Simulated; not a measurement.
# Pb2S2, r2SCAN: a self-consistent calculation at fixed positions

Program: an electronic-structure code (development build), plane waves with its own PAW datasets. The cell is a known structure type with other elements put in, then strained and with its atoms displaced. It was generated, and needn't be a real material.

## Input

Lengths are in Å, energies in eV and positions fractional. Keys for the starting density, mixing and convergence are left out.

```yaml
crystal:
  lattice:
    - [2.988509, 2.898419, -0.052948]
    - [2.979263, -2.888669, -0.013905]
    - [1.212286, 0.115821, -16.56947]
  atoms:
    - { symbol: Pb, position: [0.711786, 0.736056, 0.59531] }
    - { symbol: Pb, position: [0.315876, 0.269645, 0.406488] }
    - { symbol: S, position: [0.20094, 0.185865, 0.566831] }
    - { symbol: S, position: [0.778475, 0.751294, 0.447899] }
kpoints:
  mp_grid: { grid: [4, 4, 1], shift: [0.5, 0.0, 0.5] }
magnetization:
  spin_polarized: false
scf:
  occupations: { method: fermi_dirac, width: 0.0612 }
  lower_state_search: "off"
hamiltonian:
  pseudopotentials: { kind: paw }
  xc: r2scan
basis:
  ecutwfc: 500
```

## Result

- Free energy: -25655.2947 eV per cell, -6413.8237 eV per atom (its zero depends on the PAW datasets)
- Energy extrapolated to zero smearing: -25655.2947 eV per cell
- Valence electrons: 40
- k-points at the start of the run: 8
- Spin: not polarised

Electrons near each atom are the smooth valence density's integral over a sphere (radii in Å: Pb 1.40, S 1.32). The spheres may overlap, only waves up to 11 Å⁻¹ are summed, and the values aren't ionic charges.

| Atom | Electrons |
|---|---|
| Pb 1 | 11.97 |
| Pb 2 | 11.85 |
| S 3 | 5.31 |
| S 4 | 5.36 |

Long-wave Fourier components of the smooth valence density, as its integral over the cell times exp(-iG·r), in electrons:

| h k l | d, Å | Re | Im |
|---|---|---|---|
| 0 0 1 | 16.554 | -33.5 | 0.67 |
| 0 0 2 | 8.277 | 17.5 | -0.88 |
| 0 0 3 | 5.518 | 0.58 | 0.50 |
| 1 0 0 | 4.152 | -4.30 | 0.67 |
| 0 1 0 | 4.143 | -0.48 | 0.37 |
| 0 0 4 | 4.138 | -13.4 | 0.22 |
| 1 0 1 | 4.094 | -4.02 | 0.47 |
| 0 1 1 | 4.066 | -7.67 | 0.37 |
| 0 1 -1 | 3.973 | 8.08 | -1.15 |
| 1 0 -1 | 3.963 | 10.5 | -1.69 |
| 1 0 2 | 3.817 | 10.3 | -1.26 |
| 0 1 2 | 3.779 | 12.4 | -0.83 |
| 0 1 -2 | 3.634 | -11.5 | 1.72 |
| 1 0 -2 | 3.613 | -11.8 | 2.21 |

This state isn't known to be the ground state.
